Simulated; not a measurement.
# Ce4Si8Os8, revPBE: a self-consistent calculation at fixed positions

Program: an electronic-structure code (development build), plane waves with its own PAW datasets. The cell is disordered. It was generated, and needn't be a real material.

## Input

Lengths are in Å, energies in eV and positions fractional. Keys for the starting density, mixing and convergence are left out.

```yaml
crystal:
  lattice:
    - [7.725214, 0.23584, 0.870733]
    - [-1.0275, 8.26679, -0.915224]
    - [-1.894693, 1.01918, 5.74768]
  atoms:
    - { symbol: Ce, position: [0.020783, 0.211075, 0.664271] }
    - { symbol: Ce, position: [0.926739, 0.313537, 0.130072] }
    - { symbol: Ce, position: [0.503038, 0.085727, 0.505264] }
    - { symbol: Ce, position: [0.782591, 0.768825, 0.338972] }
    - { symbol: Si, position: [0.798016, 0.928889, 0.736217] }
    - { symbol: Si, position: [0.58303, 0.1805, 0.948859] }
    - { symbol: Si, position: [0.442664, 0.860326, 0.177335] }
    - { symbol: Si, position: [0.015624, 0.998128, 0.042569] }
    - { symbol: Si, position: [0.300565, 0.296993, 0.014301] }
    - { symbol: Si, position: [0.166041, 0.944349, 0.566343] }
    - { symbol: Si, position: [0.276127, 0.336514, 0.381034] }
    - { symbol: Si, position: [0.309899, 0.043797, 0.92117] }
    - { symbol: Os, position: [0.471008, 0.424542, 0.729544] }
    - { symbol: Os, position: [0.02932, 0.74223, 0.83714] }
    - { symbol: Os, position: [0.398061, 0.786652, 0.788718] }
    - { symbol: Os, position: [0.619509, 0.413653, 0.300254] }
    - { symbol: Os, position: [0.807166, 0.492745, 0.691905] }
    - { symbol: Os, position: [0.341008, 0.573568, 0.12474] }
    - { symbol: Os, position: [0.153554, 0.772305, 0.265981] }
    - { symbol: Os, position: [0.166605, 0.554756, 0.606583] }
kpoints:
  mp_grid: { grid: [3, 2, 3], shift: [0.5, 0.0, 0.0] }
magnetization:
  spin_polarized: false
scf:
  occupations: { method: cold, width: 0.1065 }
  lower_state_search: "off"
hamiltonian:
  pseudopotentials: { kind: paw }
  xc: revpbe
basis:
  ecutwfc: 420
```

## Result

- Free energy: -122580.3376 eV per cell, -6129.0169 eV per atom (its zero depends on the PAW datasets)
- Energy extrapolated to zero smearing: -122580.3406 eV per cell
- Valence electrons: 208
- k-points at the start of the run: 10
- Spin: not polarised

Electrons near each atom are the smooth valence density's integral over a sphere (radii in Å: Ce 1.40, Si 1.40, Os 1.40). The spheres may overlap, only waves up to 11 Å⁻¹ are summed, and the values aren't ionic charges.

| Atom | Electrons |
|---|---|
| Ce 1 | 9.63 |
| Ce 2 | 9.47 |
| Ce 3 | 9.50 |
| Ce 4 | 9.36 |
| Si 5 | 3.51 |
| Si 6 | 3.51 |
| Si 7 | 3.89 |
| Si 8 | 3.69 |
| Si 9 | 3.88 |
| Si 10 | 3.80 |
| Si 11 | 3.77 |
| Si 12 | 4.01 |
| Os 13 | 14.81 |
| Os 14 | 14.89 |
| Os 15 | 14.83 |
| Os 16 | 14.67 |
| Os 17 | 14.70 |
| Os 18 | 14.91 |
| Os 19 | 15.05 |
| Os 20 | 14.75 |

Long-wave Fourier components of the smooth valence density, as its integral over the cell times exp(-iG·r), in electrons:

| h k l | d, Å | Re | Im |
|---|---|---|---|
| 0 1 0 | 8.308 | -40.5 | 20.7 |
| 1 0 0 | 7.597 | -1.26 | -22.9 |
| 0 0 1 | 5.997 | -8.13 | 18.2 |
| 1 -1 0 | 5.865 | -17.7 | -15.0 |
| 1 1 0 | 5.379 | 31.1 | 11.5 |
| 1 0 -1 | 5.209 | -3.19 | -14.6 |
| 0 1 1 | 5.061 | 3.56 | 2.67 |
| 1 -1 -1 | 4.696 | 1.24 | 14.3 |
| 0 1 -1 | 4.686 | 5.40 | 11.9 |
| 1 0 1 | 4.328 | 4.95 | -4.08 |
| 1 1 -1 | 4.176 | 10.1 | 7.72 |
| 0 2 0 | 4.154 | -5.57 | 14.0 |
| 1 1 1 | 3.852 | 17.8 | -14.2 |
| 1 -1 1 | 3.824 | 1.54 | 4.11 |

This state isn't known to be the ground state.
